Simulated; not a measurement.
# Al2F2Ag4Lu4, a composed functional: a self-consistent calculation at fixed positions

Program: an electronic-structure code (development build), plane waves with its own PAW datasets. The cell is a stack of two films. It was generated, and needn't be a real material.

## Input

Lengths are in Å, energies in eV and positions fractional. Keys for the starting density, mixing and convergence are left out.

```yaml
crystal:
  lattice:
    - [3.512251, -0.020004, -0.01236]
    - [-0.028289, 4.761853, 0.01607]
    - [-0.054165, 0.049796, 14.757456]
  atoms:
    - { symbol: Al, position: [0.028398, 0.458201, 0.079903] }
    - { symbol: Al, position: [0.038112, 0.947724, 0.235732] }
    - { symbol: F, position: [0.525118, 0.937779, 0.084498] }
    - { symbol: F, position: [0.561276, 0.451086, 0.242764] }
    - { symbol: Ag, position: [0.699369, 0.003748, 0.429359] }
    - { symbol: Ag, position: [0.723196, 0.499988, 0.592478] }
    - { symbol: Ag, position: [0.734294, 0.009402, 0.753955] }
    - { symbol: Ag, position: [0.707258, 0.5058, 0.918678] }
    - { symbol: Lu, position: [0.259124, 0.501318, 0.431857] }
    - { symbol: Lu, position: [0.227151, 0.005618, 0.592412] }
    - { symbol: Lu, position: [0.225369, 0.500794, 0.757846] }
    - { symbol: Lu, position: [0.233711, 0.99582, 0.918092] }
kpoints:
  mp_grid: { grid: [5, 4, 2], shift: [0.5, 0.0, 0.5] }
magnetization:
  spin_polarized: false
scf:
  occupations: { method: fermi_dirac }
  lower_state_search: "off"
hamiltonian:
  pseudopotentials: { kind: paw }
  xc:
    exchange: { pbe: { weight: 1.0, kappa: 1.293, mu: 0.2114 } }
    correlation: { pbe: { weight: 1.0, beta: 0.082 } }
basis:
  ecutwfc: 420
```

## Result

- Free energy: -91917.0967 eV per cell, -7659.7581 eV per atom (its zero depends on the PAW datasets)
- Energy extrapolated to zero smearing: -91916.9958 eV per cell
- Valence electrons: 196
- k-points at the start of the run: 20
- Spin: not polarised

Electrons near each atom are the smooth valence density's integral over a sphere (radii in Å: Al 1.40, F 0.96, Ag 1.40, Lu 1.40). The spheres may overlap, only waves up to 11 Å⁻¹ are summed, and the values aren't ionic charges.

| Atom | Electrons |
|---|---|
| Al 1 | 1.60 |
| Al 2 | 1.47 |
| F 3 | 6.60 |
| F 4 | 6.58 |
| Ag 5 | 18.18 |
| Ag 6 | 18.27 |
| Ag 7 | 18.26 |
| Ag 8 | 18.25 |
| Lu 9 | 22.84 |
| Lu 10 | 22.94 |
| Lu 11 | 22.94 |
| Lu 12 | 22.84 |

Long-wave Fourier components of the smooth valence density, as its integral over the cell times exp(-iG·r), in electrons:

| h k l | d, Å | Re | Im |
|---|---|---|---|
| 0 0 1 | 14.757 | -26.9 | 55.2 |
| 0 0 2 | 7.378 | 18.5 | 22.9 |
| 0 0 3 | 4.919 | -8.08 | 0.99 |
| 0 1 0 | 4.761 | -0.29 | -0.09 |
| 0 1 1 | 4.540 | 7.89 | 7.91 |
| 0 1 -1 | 4.523 | 7.59 | -1.01 |
| 0 1 2 | 4.013 | 12.9 | -4.95 |
| 0 1 -2 | 3.989 | 12.2 | 11.8 |
| 0 0 4 | 3.689 | -7.66 | 28.5 |
| 1 0 0 | 3.512 | -15.3 | -16.6 |
| 0 1 3 | 3.433 | 7.15 | 8.31 |
| 1 0 -1 | 3.422 | -11.4 | -5.78 |
| 1 0 1 | 3.411 | 8.58 | 15.1 |
| 0 1 -3 | 3.410 | 2.43 | -8.04 |

This state isn't known to be the ground state.
